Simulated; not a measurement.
# Br4Be2, Hartree-Fock: a self-consistent calculation at fixed positions

Program: an electronic-structure code (development build), plane waves with its own PAW datasets. The cell is a known structure type with other elements put in, at an estimated volume. It was generated, and needn't be a real material.

## Input

Lengths are in Å, energies in eV and positions fractional. Keys for the starting density, mixing and convergence are left out.

```yaml
crystal:
  lattice:
    - [0.0, 0.0, 5.484243]
    - [5.545097, 0.0, 0.0]
    - [2.772549, 5.144822, -2.742122]
  atoms:
    - { symbol: Br, position: [0.11171, 0.09529, 0.22342] }
    - { symbol: Br, position: [0.88829, 0.90471, 0.77658] }
    - { symbol: Br, position: [0.38829, 0.31871, 0.77658] }
    - { symbol: Br, position: [0.61171, 0.68129, 0.22342] }
    - { symbol: Be, position: [0.25, 0.0, 0.0] }
    - { symbol: Be, position: [0.75, 0.0, 0.0] }
kpoints:
  mp_grid: { grid: [2, 2, 2], shift: [0, 0, 0] }
magnetization:
  spin_polarized: false
scf:
  occupations: { method: fermi_dirac }
hamiltonian:
  pseudopotentials: { kind: paw }
  xc: hf
basis:
  ecutwfc: 420
```

## Result

The hybrid ran on the mesh above. Its free energy and density were then corrected to a 4×4×4 mesh, by adding the change that a PBE run showed between the two meshes.

- Free energy: -11162.9258 eV per cell, -1860.4876 eV per atom (its zero depends on the PAW datasets)
- Valence electrons: 32
- k-points at the start of the run: 5
- Spin: not polarised

Electrons near each atom are the smooth valence density's integral over a sphere (radii in Å: Br 1.40, Be 1.31). The spheres may overlap, only waves up to 11 Å⁻¹ are summed, and the values aren't ionic charges.

| Atom | Electrons |
|---|---|
| Br 1 | 6.29 |
| Br 2 | 6.29 |
| Br 3 | 6.29 |
| Br 4 | 6.29 |
| Be 5 | 2.44 |
| Be 6 | 2.44 |

Long-wave Fourier components of the smooth valence density, as its integral over the cell times exp(-iG·r), in electrons:

| h k l | d, Å | Re | Im |
|---|---|---|---|
| 0 0 1 | 5.145 | 5.84 | 0.00 |
| 0 1 0 | 4.881 | 6.28 | 0.00 |
| 0 1 1 | 4.881 | 6.28 | 0.00 |
| 1 1 1 | 3.108 | -11.6 | 0.00 |
| 1 1 -1 | 3.108 | 11.6 | 0.00 |
| 1 -1 0 | 3.108 | 11.6 | 0.00 |
| 1 -1 -2 | 3.108 | -11.6 | 0.00 |
| 0 1 2 | 2.917 | -0.74 | 0.00 |
| 0 1 -1 | 2.917 | -0.74 | 0.00 |
| 0 2 1 | 2.772 | -7.35 | 0.00 |
| 2 0 -1 | 2.742 | 9.02 | 0.00 |
| 0 0 2 | 2.572 | -6.88 | 0.00 |
| 0 2 0 | 2.441 | -0.67 | 0.00 |
| 0 2 2 | 2.441 | -0.67 | 0.00 |

This state isn't known to be the ground state.
